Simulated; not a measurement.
# Mg2Tb6, PBE: a self-consistent calculation at fixed positions

Program: an electronic-structure code (development build), plane waves with its own PAW datasets. The cell is a known structure type with other elements put in, at an estimated volume. It was generated, and needn't be a real material.

## Input

Lengths are in Å, energies in eV and positions fractional. Keys for the starting density, mixing and convergence are left out.

```yaml
crystal:
  lattice:
    - [6.392447, 0.0, 0.0]
    - [-3.196224, 5.536022, 0.0]
    - [0.0, 0.0, 5.173539]
  atoms:
    - { symbol: Mg, position: [0.3333, 0.6667, 0.25] }
    - { symbol: Mg, position: [0.6666, 0.3333, 0.75] }
    - { symbol: Tb, position: [0.833, 0.666, 0.25] }
    - { symbol: Tb, position: [0.167, 0.833, 0.75] }
    - { symbol: Tb, position: [0.334, 0.167, 0.25] }
    - { symbol: Tb, position: [0.167, 0.334, 0.75] }
    - { symbol: Tb, position: [0.833, 0.167, 0.25] }
    - { symbol: Tb, position: [0.666, 0.833, 0.75] }
kpoints:
  mp_grid: { grid: [3, 3, 4], shift: [0.0, 0.0, 0.5] }
magnetization:
  spin_polarized: false
scf:
  occupations: { method: fermi_dirac }
  lower_state_search: "off"
hamiltonian:
  pseudopotentials: { kind: paw }
  xc: pbe
basis:
  ecutwfc: 420
```

## Result

- Free energy: -63478.9486 eV per cell, -7934.8686 eV per atom (its zero depends on the PAW datasets)
- Energy extrapolated to zero smearing: -63476.9079 eV per cell
- Valence electrons: 134
- k-points at the start of the run: 8
- Spin: not polarised

Electrons near each atom are the smooth valence density's integral over a sphere (radii in Å: Mg 1.40, Tb 1.40). The spheres may overlap, only waves up to 11 Å⁻¹ are summed, and the values aren't ionic charges.

| Atom | Electrons |
|---|---|
| Mg 1 | 9.19 |
| Mg 2 | 9.19 |
| Tb 3 | 17.13 |
| Tb 4 | 17.13 |
| Tb 5 | 17.13 |
| Tb 6 | 17.13 |
| Tb 7 | 17.13 |
| Tb 8 | 17.13 |

Long-wave Fourier components of the smooth valence density, as its integral over the cell times exp(-iG·r), in electrons:

| h k l | d, Å | Re | Im |
|---|---|---|---|
| 0 1 0 | 5.536 | 7.01 | 0.00 |
| 1 0 0 | 5.536 | 7.01 | 0.00 |
| 1 -1 0 | 5.536 | 7.01 | 0.00 |
| 0 1 1 | 3.780 | -10.0 | 0.00 |
| 0 1 -1 | 3.780 | 10.0 | 0.00 |
| 1 0 1 | 3.780 | 10.0 | 0.00 |
| 1 0 -1 | 3.780 | -10.0 | 0.00 |
| 1 -1 1 | 3.780 | -10.0 | 0.00 |
| 1 -1 -1 | 3.780 | 10.0 | 0.00 |
| 1 1 0 | 3.196 | -9.68 | 0.00 |
| 1 -2 0 | 3.196 | -9.68 | 0.00 |
| 2 -1 0 | 3.196 | -9.68 | 0.01 |
| 0 2 0 | 2.768 | -39.4 | 0.00 |
| 2 0 0 | 2.768 | -39.4 | 0.00 |

This state isn't known to be the ground state.
